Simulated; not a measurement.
# Ba4O12Mn2W2, LDA: a self-consistent calculation at fixed positions

Program: an electronic-structure code (development build), plane waves with its own PAW datasets. The cell is strained, with displaced atoms. It was generated, and needn't be a real material.

## Input

Lengths are in Å, energies in eV and positions fractional. Keys for the starting density, mixing and convergence are left out.

```yaml
crystal:
  lattice:
    - [-3.939511, -0.006987, 3.938777]
    - [3.933618, -0.004578, 3.932884]
    - [0.002409, 7.877049, -0.011565]
  atoms:
    - { symbol: Ba, position: [0.99233, 0.487352, 0.261246], spin: 0.0 }
    - { symbol: Ba, position: [0.50089, 0.008045, 0.752389], spin: 0.0 }
    - { symbol: Ba, position: [0.001434, 0.53672, 0.745036], spin: 0.0 }
    - { symbol: Ba, position: [0.510519, 0.988418, 0.253118], spin: 0.0 }
    - { symbol: O, position: [0.258675, 0.743873, 0.498457], spin: 0.0 }
    - { symbol: O, position: [0.740872, 0.249438, 0.004997], spin: 0.0 }
    - { symbol: O, position: [0.000968, 0.011454, 0.244384], spin: 0.0 }
    - { symbol: O, position: [0.498269, 0.499831, 0.749407], spin: 0.0 }
    - { symbol: O, position: [0.254304, 0.752286, 0.999523], spin: 0.0 }
    - { symbol: O, position: [0.752943, 0.252965, 0.49869], spin: 0.0 }
    - { symbol: O, position: [0.997104, 0.00388, 0.7385], spin: 0.0 }
    - { symbol: O, position: [0.510305, 0.490747, 0.247977], spin: 0.0 }
    - { symbol: O, position: [0.247685, 0.244715, 0.005874], spin: 0.0 }
    - { symbol: O, position: [0.765213, 0.738894, 0.491627], spin: 0.0 }
    - { symbol: O, position: [0.271044, 0.259606, 0.500722], spin: 0.0 }
    - { symbol: O, position: [0.742084, 0.770703, 0.9927], spin: 0.0 }
    - { symbol: Mn, position: [0.993253, 0.999425, 0.998165], spin: 4.5 }
    - { symbol: Mn, position: [0.493591, 0.502852, 0.504888], spin: -4.5 }
    - { symbol: W, position: [0.998051, 0.994025, 0.506133], spin: 1.0 }
    - { symbol: W, position: [0.506407, 0.486727, 0.00478], spin: -1.0 }
kpoints:
  mp_grid: { grid: [3, 3, 3], shift: [0.5, 0.5, 0.0] }
magnetization:
  spin_polarized: true
scf:
  occupations: { method: fermi_dirac, width: 0.0522 }
hamiltonian:
  pseudopotentials: { kind: paw }
  xc: lda
basis:
  ecutwfc: 420
```

## Result

- Free energy: -57742.8785 eV per cell, -2887.1439 eV per atom (its zero depends on the PAW datasets)
- Energy extrapolated to zero smearing: -57742.8593 eV per cell
- Valence electrons: 170
- k-points at the start of the run: 14
- Spin: collinear
- Total spin moment of the cell: about -4.2 μB

Electrons near each atom are the smooth valence density's integral over a sphere (radii in Å: Ba 1.40, O 0.95, Mn 1.40, W 1.40). The spheres may overlap, only waves up to 11 Å⁻¹ are summed, and the values aren't ionic charges. The spin moments are the program's own, from other spheres that don't overlap.

| Atom | Electrons | Spin moment, μB |
|---|---|---|
| Ba 1 | 7.49 | 0.00 |
| Ba 2 | 7.48 | 0.00 |
| Ba 3 | 7.50 | 0.00 |
| Ba 4 | 7.49 | 0.00 |
| O 5 | 5.74 | -0.03 |
| O 6 | 5.78 | 0.00 |
| O 7 | 5.69 | -0.02 |
| O 8 | 5.71 | -0.03 |
| O 9 | 5.68 | -0.02 |
| O 10 | 5.71 | 0.00 |
| O 11 | 5.79 | 0.01 |
| O 12 | 5.74 | 0.00 |
| O 13 | 5.71 | -0.01 |
| O 14 | 5.75 | 0.00 |
| O 15 | 5.71 | -0.04 |
| O 16 | 5.72 | -0.03 |
| Mn 17 | 15.40 | -2.25 |
| Mn 18 | 15.68 | -1.90 |
| W 19 | 13.31 | 0.18 |
| W 20 | 13.32 | 0.15 |

Long-wave Fourier components of the smooth valence density, as the integral over the cell of the density times exp(-iG·r), in electrons:

| h k l | d, Å | Re | Im |
|---|---|---|---|
| 0 0 1 | 7.877 | -1.02 | 0.16 |
| 1 0 0 | 5.571 | -1.05 | 1.72 |
| 0 1 0 | 5.562 | 0.18 | 0.07 |
| 1 0 -1 | 4.554 | 2.56 | 0.87 |
| 0 1 -1 | 4.547 | 9.08 | -1.92 |
| 1 0 1 | 4.543 | 4.64 | 1.54 |
| 0 1 1 | 4.540 | 5.01 | -0.80 |
| 0 0 2 | 3.938 | 41.6 | -1.74 |
| 1 -1 0 | 3.937 | 41.5 | -0.87 |
| 1 1 0 | 3.936 | 41.8 | 3.22 |
| 1 1 -1 | 3.525 | 2.64 | -0.95 |
| 1 -1 -1 | 3.522 | -1.02 | -0.44 |
| 1 -1 1 | 3.521 | 1.57 | 0.90 |
| 1 1 1 | 3.517 | -2.17 | 0.25 |

This state isn't known to be the ground state.
